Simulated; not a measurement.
# Ba2Ti2S4, a composed functional: a self-consistent calculation at fixed positions

Program: an electronic-structure code (development build), plane waves with its own PAW datasets. The cell is a known structure type with other elements put in, at an estimated volume. It was generated, and needn't be a real material.

## Input

Lengths are in Å, energies in eV and positions fractional. Keys for the starting density, mixing and convergence are left out.

```yaml
crystal:
  lattice:
    - [4.6432624, 0.0, 0.0]
    - [0.0, 9.08026971, 0.0]
    - [0.03519575, 0.0, 4.6468281]
  atoms:
    - { symbol: Ba, position: [0.75, 0.1976, 0.25] }
    - { symbol: Ba, position: [0.25, 0.8024, 0.75] }
    - { symbol: Ti, position: [0.75, 0.5938, 0.25] }
    - { symbol: Ti, position: [0.25, 0.4062, 0.75] }
    - { symbol: S, position: [0.75, 0.849, 0.25] }
    - { symbol: S, position: [0.25, 0.151, 0.75] }
    - { symbol: S, position: [0.25, 0.5, 0.25] }
    - { symbol: S, position: [0.75, 0.5, 0.75] }
kpoints:
  mp_grid: { grid: [4, 2, 4], shift: [0.5, 0.5, 0.5] }
magnetization:
  spin_polarized: false
scf:
  occupations: { method: fermi_dirac }
  lower_state_search: "off"
hamiltonian:
  pseudopotentials: { kind: paw }
  xc: { exchange: r2scan, correlation: pbe }
basis:
  ecutwfc: 500
```

## Result

- Free energy: -20573.9714 eV per cell, -2571.7464 eV per atom (its zero depends on the PAW datasets)
- Energy extrapolated to zero smearing: -20573.8335 eV per cell
- Valence electrons: 68
- k-points at the start of the run: 8
- Spin: not polarised

Electrons near each atom are the smooth valence density's integral over a sphere (radii in Å: Ba 1.40, Ti 1.40, S 1.32). The spheres may overlap, only waves up to 11 Å⁻¹ are summed, and the values aren't ionic charges.

| Atom | Electrons |
|---|---|
| Ba 1 | 7.35 |
| Ba 2 | 7.35 |
| Ti 3 | 11.04 |
| Ti 4 | 11.04 |
| S 5 | 5.42 |
| S 6 | 5.42 |
| S 7 | 5.59 |
| S 8 | 5.59 |

Long-wave Fourier components of the smooth valence density, as its integral over the cell times exp(-iG·r), in electrons:

| h k l | d, Å | Re | Im |
|---|---|---|---|
| 0 1 0 | 9.080 | -17.6 | 0.00 |
| 0 2 0 | 4.540 | 3.59 | 0.00 |
| 0 1 1 | 4.137 | 6.39 | 0.00 |
| 0 1 -1 | 4.137 | -6.39 | 0.00 |
| 1 1 0 | 4.134 | -6.39 | 0.00 |
| 1 -1 0 | 4.134 | 6.39 | 0.00 |
| 1 0 1 | 3.297 | 23.6 | 0.00 |
| 1 0 -1 | 3.272 | -23.5 | 0.00 |
| 0 2 1 | 3.247 | -13.3 | 0.00 |
| 0 2 -1 | 3.247 | 13.3 | 0.00 |
| 1 2 0 | 3.246 | 13.3 | 0.00 |
| 1 -2 0 | 3.246 | -13.3 | 0.00 |
| 1 1 1 | 3.099 | -1.10 | 0.00 |
| 1 -1 1 | 3.099 | -1.10 | 0.00 |

This state isn't known to be the ground state.
